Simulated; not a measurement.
# Tm2Si2O7, r2SCAN: a self-consistent calculation at fixed positions

Program: an electronic-structure code (development build), plane waves with its own PAW datasets. The cell is disordered. It was generated, and needn't be a real material.

## Input

Lengths are in Å, energies in eV and positions fractional. Keys for the starting density, mixing and convergence are left out.

```yaml
crystal:
  lattice:
    - [4.958589, -0.862196, -0.358814]
    - [-0.293093, 5.41538, 0.616694]
    - [-0.669514, -0.112038, 5.580027]
  atoms:
    - { symbol: Tm, position: [0.130874, 0.464297, 0.130239] }
    - { symbol: Tm, position: [0.491545, 0.05441, 0.941044] }
    - { symbol: Si, position: [0.55713, 0.795303, 0.525867] }
    - { symbol: Si, position: [0.818329, 0.481662, 0.518679] }
    - { symbol: O, position: [0.208077, 0.66257, 0.694951] }
    - { symbol: O, position: [0.164016, 0.007884, 0.325543] }
    - { symbol: O, position: [0.06857, 0.245132, 0.717707] }
    - { symbol: O, position: [0.906613, 0.921038, 0.796987] }
    - { symbol: O, position: [0.399901, 0.377147, 0.568887] }
    - { symbol: O, position: [0.82444, 0.809089, 0.240353] }
    - { symbol: O, position: [0.524333, 0.163019, 0.394054] }
kpoints:
  mp_grid: { grid: [4, 4, 3], shift: [0.5, 0.5, 0.5] }
magnetization:
  spin_polarized: false
scf:
  occupations: { method: gaussian, width: 0.1172 }
  lower_state_search: standard
hamiltonian:
  pseudopotentials: { kind: paw }
  xc: r2scan
basis:
  ecutwfc: 500
```

## Result

- Free energy: -31089.1531 eV per cell, -2826.2866 eV per atom (its zero depends on the PAW datasets)
- Energy extrapolated to zero smearing: -31089.0514 eV per cell
- Valence electrons: 96
- k-points at the start of the run: 24
- Spin: not polarised

Electrons near each atom are the smooth valence density's integral over a sphere (radii in Å: Tm 1.40, Si 1.40, O 0.95). The spheres may overlap, only waves up to 11 Å⁻¹ are summed, and the values aren't ionic charges.

| Atom | Electrons |
|---|---|
| Tm 1 | 20.73 |
| Tm 2 | 20.72 |
| Si 3 | 3.25 |
| Si 4 | 3.34 |
| O 5 | 5.57 |
| O 6 | 5.41 |
| O 7 | 5.44 |
| O 8 | 5.44 |
| O 9 | 5.52 |
| O 10 | 5.47 |
| O 11 | 5.56 |

Long-wave Fourier components of the smooth valence density, as its integral over the cell times exp(-iG·r), in electrons:

| h k l | d, Å | Re | Im |
|---|---|---|---|
| 0 0 1 | 5.515 | 14.1 | -2.25 |
| 0 1 0 | 5.302 | 6.14 | -10.6 |
| 1 0 0 | 4.841 | -0.85 | -18.9 |
| 1 -1 0 | 4.038 | -14.4 | 6.10 |
| 1 0 -1 | 3.983 | 2.01 | 4.26 |
| 0 1 1 | 3.940 | 7.11 | 8.71 |
| 0 1 -1 | 3.715 | 5.33 | -13.3 |
| 1 -1 -1 | 3.588 | -21.6 | 8.45 |
| 1 0 1 | 3.370 | -3.96 | -12.5 |
| 1 1 0 | 3.242 | -28.8 | 23.3 |
| 1 -1 1 | 3.005 | -17.6 | 7.04 |
| 1 1 -1 | 2.892 | -25.2 | -2.04 |
| 0 0 2 | 2.758 | -1.95 | -3.42 |
| 1 1 1 | 2.707 | -19.5 | 16.1 |

This state isn't known to be the ground state.
